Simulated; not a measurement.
# S8Ga4Cd2Ge2, revPBE: a self-consistent calculation at fixed positions

Program: an electronic-structure code (development build), plane waves with its own PAW datasets. The cell is a known structure type with other elements put in, at an estimated volume. It was generated, and needn't be a real material.

## Input

Lengths are in Å, energies in eV and positions fractional. Keys for the starting density, mixing and convergence are left out.

```yaml
crystal:
  lattice:
    - [7.952455, 0.0, 0.0]
    - [0.0, 6.776956, 0.0]
    - [0.0, 0.0, 6.512288]
  atoms:
    - { symbol: S, position: [0.226, 0.344, 0.359] }
    - { symbol: S, position: [0.274, 0.656, 0.859] }
    - { symbol: S, position: [0.774, 0.344, 0.359] }
    - { symbol: S, position: [0.726, 0.656, 0.859] }
    - { symbol: S, position: [0.0, 0.199, 0.838] }
    - { symbol: S, position: [0.5, 0.801, 0.338] }
    - { symbol: Ga, position: [0.252, 0.324, 0.0] }
    - { symbol: Ga, position: [0.248, 0.676, 0.5] }
    - { symbol: Ga, position: [0.748, 0.324, 0.0] }
    - { symbol: Ga, position: [0.752, 0.676, 0.5] }
    - { symbol: S, position: [0.0, 0.851, 0.394] }
    - { symbol: S, position: [0.5, 0.149, 0.894] }
    - { symbol: Cd, position: [0.0, 0.848, 0.995] }
    - { symbol: Cd, position: [0.5, 0.152, 0.495] }
    - { symbol: Ge, position: [0.0, 0.179, 0.49] }
    - { symbol: Ge, position: [0.5, 0.821, 0.99] }
kpoints:
  mp_grid: { grid: [3, 3, 3], shift: [0.0, 0.0, 0.0] }
magnetization:
  spin_polarized: false
scf:
  occupations: { method: fermi_dirac }
  lower_state_search: "off"
hamiltonian:
  pseudopotentials: { kind: paw }
  xc: revpbe
basis:
  ecutwfc: 420
```

## Result

- Free energy: -47503.7575 eV per cell, -2968.9848 eV per atom (its zero depends on the PAW datasets)
- Energy extrapolated to zero smearing: -47503.6298 eV per cell
- Valence electrons: 168
- k-points at the start of the run: 8
- Spin: not polarised

Electrons near each atom are the smooth valence density's integral over a sphere (radii in Å: S 1.32, Ga 1.40, Cd 1.40, Ge 1.40). The spheres may overlap, only waves up to 11 Å⁻¹ are summed, and the values aren't ionic charges.

| Atom | Electrons |
|---|---|
| S 1 | 5.44 |
| S 2 | 5.44 |
| S 3 | 5.44 |
| S 4 | 5.44 |
| S 5 | 5.45 |
| S 6 | 5.45 |
| Ga 7 | 12.07 |
| Ga 8 | 12.07 |
| Ga 9 | 12.07 |
| Ga 10 | 12.07 |
| S 11 | 5.43 |
| S 12 | 5.43 |
| Cd 13 | 18.64 |
| Cd 14 | 18.64 |
| Ge 15 | 13.24 |
| Ge 16 | 13.24 |

Long-wave Fourier components of the smooth valence density, as its integral over the cell times exp(-iG·r), in electrons:

| h k l | d, Å | Re | Im |
|---|---|---|---|
| 0 1 0 | 6.777 | 8.65 | 0.00 |
| 1 1 0 | 5.158 | 0.00 | 3.23 |
| 1 -1 0 | 5.158 | 0.00 | -3.23 |
| 1 0 1 | 5.038 | 5.60 | -0.41 |
| 1 0 -1 | 5.038 | 5.60 | 0.41 |
| 0 1 1 | 4.696 | -2.00 | 8.50 |
| 0 1 -1 | 4.696 | 2.00 | 8.50 |
| 1 1 1 | 4.043 | 7.40 | 0.20 |
| 1 1 -1 | 4.043 | 7.40 | -0.20 |
| 1 -1 1 | 4.043 | 7.40 | 0.20 |
| 1 -1 -1 | 4.043 | 7.40 | -0.20 |
| 2 0 0 | 3.976 | 12.8 | 0.00 |
| 2 1 0 | 3.429 | 55.7 | 0.00 |
| 2 -1 0 | 3.429 | 55.7 | 0.00 |

This state isn't known to be the ground state.
